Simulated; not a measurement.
# Mg8Eu4, r2SCAN: a self-consistent calculation at fixed positions

Program: an electronic-structure code (development build), plane waves with its own PAW datasets. The cell is strained, with displaced atoms. It was generated, and needn't be a real material.

## Input

Lengths are in Å, energies in eV and positions fractional. Keys for the starting density, mixing and convergence are left out.

```yaml
crystal:
  lattice:
    - [2.969783, 5.285811, -0.153139]
    - [-3.140564, 5.384411, 0.053008]
    - [-0.333127, -0.09342, 10.541251]
  atoms:
    - { symbol: Mg, position: [0.83362, 0.826289, 0.242135] }
    - { symbol: Mg, position: [0.165577, 0.670519, 0.749911] }
    - { symbol: Mg, position: [0.348893, 0.832223, 0.243053] }
    - { symbol: Mg, position: [0.177507, 0.152014, 0.748776] }
    - { symbol: Mg, position: [0.843023, 0.33189, 0.244113] }
    - { symbol: Mg, position: [0.678835, 0.15981, 0.752654] }
    - { symbol: Eu, position: [0.321775, 0.3369, 0.058795], spin: 7.0 }
    - { symbol: Eu, position: [0.666984, 0.668132, 0.559026], spin: 7.0 }
    - { symbol: Eu, position: [0.317083, 0.334494, 0.438211], spin: 7.0 }
    - { symbol: Eu, position: [0.656666, 0.676972, 0.944271], spin: 7.0 }
    - { symbol: Mg, position: [0.004074, 0.994718, 0.997815] }
    - { symbol: Mg, position: [0.001714, 0.001561, 0.500781] }
kpoints:
  mp_grid: { grid: [4, 4, 2], shift: [0.5, 0.5, 0.5] }
magnetization:
  spin_polarized: true
scf:
  occupations: { method: cold, width: 0.0636 }
hamiltonian:
  pseudopotentials: { kind: paw }
  xc: r2scan
basis:
  ecutwfc: 500
```

## Result

- Free energy: -50533.3437 eV per cell, -4211.1120 eV per atom (its zero depends on the PAW datasets)
- Energy extrapolated to zero smearing: -50533.3435 eV per cell
- Valence electrons: 148
- k-points at the start of the run: 16
- Spin: collinear
- Total spin moment of the cell: about 30.1 μB

Electrons near each atom are the smooth valence density's integral over a sphere (radii in Å: Mg 1.40, Eu 1.40). The spheres may overlap, only waves up to 11 Å⁻¹ are summed, and the values aren't ionic charges. The spin moments are the program's own, from other spheres that don't overlap.

| Atom | Electrons | Spin moment, μB |
|---|---|---|
| Mg 1 | 8.89 | 0.02 |
| Mg 2 | 8.88 | 0.01 |
| Mg 3 | 8.89 | 0.00 |
| Mg 4 | 8.89 | 0.02 |
| Mg 5 | 8.88 | 0.01 |
| Mg 6 | 8.88 | 0.00 |
| Eu 7 | 14.79 | 7.04 |
| Eu 8 | 14.78 | 7.03 |
| Eu 9 | 14.78 | 7.02 |
| Eu 10 | 14.79 | 7.02 |
| Mg 11 | 8.89 | 0.01 |
| Mg 12 | 8.87 | 0.02 |

Long-wave Fourier components of the smooth valence density, as its integral over the cell times exp(-iG·r), in electrons:

| h k l | d, Å | Re | Im |
|---|---|---|---|
| 0 0 1 | 10.523 | 1.57 | -0.34 |
| 0 1 0 | 5.371 | 0.06 | 1.82 |
| 1 1 0 | 5.332 | -4.04 | -2.20 |
| 0 0 2 | 5.261 | 5.67 | -2.03 |
| 1 0 0 | 5.220 | 0.05 | -1.63 |
| 0 1 1 | 4.879 | -1.85 | 3.44 |
| 1 0 -1 | 4.804 | 0.87 | 0.37 |
| 1 1 -1 | 4.795 | -0.30 | -2.48 |
| 1 1 1 | 4.719 | 1.51 | 3.24 |
| 0 1 -1 | 4.694 | 2.95 | -1.13 |
| 1 0 1 | 4.558 | -2.74 | -0.11 |
| 0 1 2 | 3.852 | -8.36 | 0.63 |
| 1 0 -2 | 3.834 | -9.53 | -0.44 |
| 1 1 -2 | 3.783 | -8.39 | -0.18 |

This state isn't known to be the ground state.
